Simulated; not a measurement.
# Li2CuO2, PBE0: a self-consistent calculation at fixed positions

Program: an electronic-structure code (development build), plane waves with its own PAW datasets. The cell is strained, with displaced atoms. It was generated, and needn't be a real material.

## Input

Lengths are in Å, energies in eV and positions fractional. Keys for the starting density, mixing and convergence are left out.

```yaml
crystal:
  lattice:
    - [-0.015177, 2.750386, -0.024576]
    - [3.585416, -0.019411, -0.030642]
    - [1.824421, 1.405804, -4.640022]
  atoms:
    - { symbol: Li, position: [0.274494, 0.807538, 0.442487] }
    - { symbol: Li, position: [0.705912, 0.214424, 0.59175] }
    - { symbol: Cu, position: [0.982981, 0.516944, 0.979418], spin: 1.0 }
    - { symbol: O, position: [0.416151, 0.352064, 0.278062] }
    - { symbol: O, position: [0.64215, 0.607369, 0.736617] }
kpoints:
  mp_grid: { grid: [7, 5, 4], shift: [0, 0, 0] }
magnetization:
  spin_polarized: true
scf:
  occupations: { method: fermi_dirac }
hamiltonian:
  pseudopotentials: { kind: paw }
  xc: pbe0
basis:
  ecutwfc: 420
```

## Result

- Free energy: -8169.8542 eV per cell, -1633.9708 eV per atom (its zero depends on the PAW datasets)
- Energy extrapolated to zero smearing: -8169.8542 eV per cell
- Valence electrons: 37
- k-points at the start of the run: 71
- Spin: collinear
- Total spin moment of the cell: about 1.0 μB

Electrons near each atom are the smooth valence density's integral over a sphere (radii in Å: Li 1.40, Cu 1.40, O 0.95). The spheres may overlap, only waves up to 11 Å⁻¹ are summed, and the values aren't ionic charges. The spin moments are the program's own, from other spheres that don't overlap.

| Atom | Electrons | Spin moment, μB |
|---|---|---|
| Li 1 | 4.13 | 0.00 |
| Li 2 | 4.02 | 0.00 |
| Cu 3 | 20.04 | 0.68 |
| O 4 | 5.80 | 0.14 |
| O 5 | 5.92 | 0.14 |

Long-wave Fourier components of the smooth valence density, as its integral over the cell times exp(-iG·r), in electrons:

| h k l | d, Å | Re | Im |
|---|---|---|---|
| 0 0 1 | 4.611 | 10.9 | 2.60 |
| 0 1 1 | 3.361 | -20.5 | -0.97 |
| 0 1 0 | 3.322 | -20.5 | 0.65 |
| 1 0 1 | 2.648 | 7.89 | 4.27 |
| 1 0 0 | 2.623 | 6.51 | 2.57 |
| 0 1 2 | 2.354 | -8.03 | -1.16 |
| 0 1 -1 | 2.314 | -8.63 | 3.92 |
| 0 0 2 | 2.306 | 7.07 | 3.47 |
| 1 -1 0 | 2.194 | -8.54 | -5.11 |
| 1 1 1 | 2.170 | -8.52 | -1.87 |
| 1 0 2 | 2.068 | 18.6 | 2.30 |
| 1 0 -1 | 2.032 | 18.1 | -0.59 |
| 1 -1 1 | 1.984 | -9.33 | -3.24 |
| 1 1 2 | 1.982 | -10.2 | -3.19 |

This state isn't known to be the ground state.
